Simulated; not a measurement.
# P2Au6Se6, a composed functional: a self-consistent calculation at fixed positions

Program: an electronic-structure code (development build), plane waves with its own PAW datasets. The cell is a known structure type with other elements put in, then strained and with its atoms displaced. It was generated, and needn't be a real material.

## Input

Lengths are in Å, energies in eV and positions fractional. Keys for the starting density, mixing and convergence are left out.

```yaml
crystal:
  lattice:
    - [5.782146, 3.293021, 2.862567]
    - [-5.597133, 3.060811, 2.763987]
    - [-0.108594, -6.466147, 2.93875]
  atoms:
    - { symbol: P, position: [0.979355, 0.96488, 0.967542] }
    - { symbol: P, position: [0.481024, 0.499484, 0.462487] }
    - { symbol: Au, position: [0.477963, 0.272351, 0.959081] }
    - { symbol: Au, position: [0.922527, 0.447813, 0.286976] }
    - { symbol: Au, position: [0.260894, 0.916561, 0.461196] }
    - { symbol: Au, position: [0.429452, 0.778991, 0.992261] }
    - { symbol: Au, position: [0.797161, 0.963555, 0.445332] }
    - { symbol: Au, position: [0.979726, 0.410724, 0.7748] }
    - { symbol: Se, position: [0.572084, 0.264293, 0.290602] }
    - { symbol: Se, position: [0.262757, 0.618185, 0.274565] }
    - { symbol: Se, position: [0.239001, 0.283013, 0.594697] }
    - { symbol: Se, position: [0.736653, 0.733165, 0.078645] }
    - { symbol: Se, position: [0.784706, 0.1332, 0.783753] }
    - { symbol: Se, position: [0.081091, 0.731317, 0.740439] }
kpoints:
  mp_grid: { grid: [3, 3, 3], shift: [0.0, 0.0, 0.5] }
magnetization:
  spin_polarized: false
scf:
  occupations: { method: fermi_dirac, width: 0.0195 }
  lower_state_search: "off"
hamiltonian:
  pseudopotentials: { kind: paw }
  xc:
    exchange: { pbe: { weight: 1.0, kappa: 0.505, mu: 0.2624 } }
    correlation: lda
basis:
  ecutwfc: 420
```

## Result

- Free energy: -114395.8982 eV per cell, -8171.1356 eV per atom (its zero depends on the PAW datasets)
- Energy extrapolated to zero smearing: -114395.8982 eV per cell
- Valence electrons: 220
- k-points at the start of the run: 14
- Spin: not polarised

Electrons near each atom are the smooth valence density's integral over a sphere (radii in Å: P 1.39, Au 1.40, Se 1.40). The spheres may overlap, only waves up to 11 Å⁻¹ are summed, and the values aren't ionic charges.

| Atom | Electrons |
|---|---|
| P 1 | 4.33 |
| P 2 | 4.64 |
| Au 3 | 17.90 |
| Au 4 | 17.88 |
| Au 5 | 18.02 |
| Au 6 | 17.96 |
| Au 7 | 17.85 |
| Au 8 | 18.47 |
| Se 9 | 15.41 |
| Se 10 | 15.52 |
| Se 11 | 15.00 |
| Se 12 | 15.21 |
| Se 13 | 15.72 |
| Se 14 | 15.34 |

Long-wave Fourier components of the smooth valence density, as its integral over the cell times exp(-iG·r), in electrons:

| h k l | d, Å | Re | Im |
|---|---|---|---|
| 1 0 0 | 6.505 | 4.85 | -1.21 |
| 0 0 1 | 6.486 | -3.29 | -3.00 |
| 0 1 0 | 6.306 | -7.00 | -2.14 |
| 1 0 -1 | 5.695 | -33.7 | -7.80 |
| 1 -1 0 | 5.685 | -32.2 | 4.05 |
| 0 1 -1 | 5.495 | -30.6 | 0.52 |
| 1 -1 -1 | 4.306 | 7.47 | 0.91 |
| 1 -1 1 | 4.246 | -7.53 | -0.63 |
| 1 1 -1 | 4.151 | -1.04 | -2.23 |
| 1 0 1 | 3.954 | -17.2 | 40.9 |
| 0 1 1 | 3.931 | 0.77 | 21.4 |
| 1 1 0 | 3.874 | 1.76 | 19.8 |
| 2 -1 0 | 3.450 | -35.8 | 24.5 |
| 2 0 -1 | 3.426 | 33.3 | -8.37 |

This state isn't known to be the ground state.
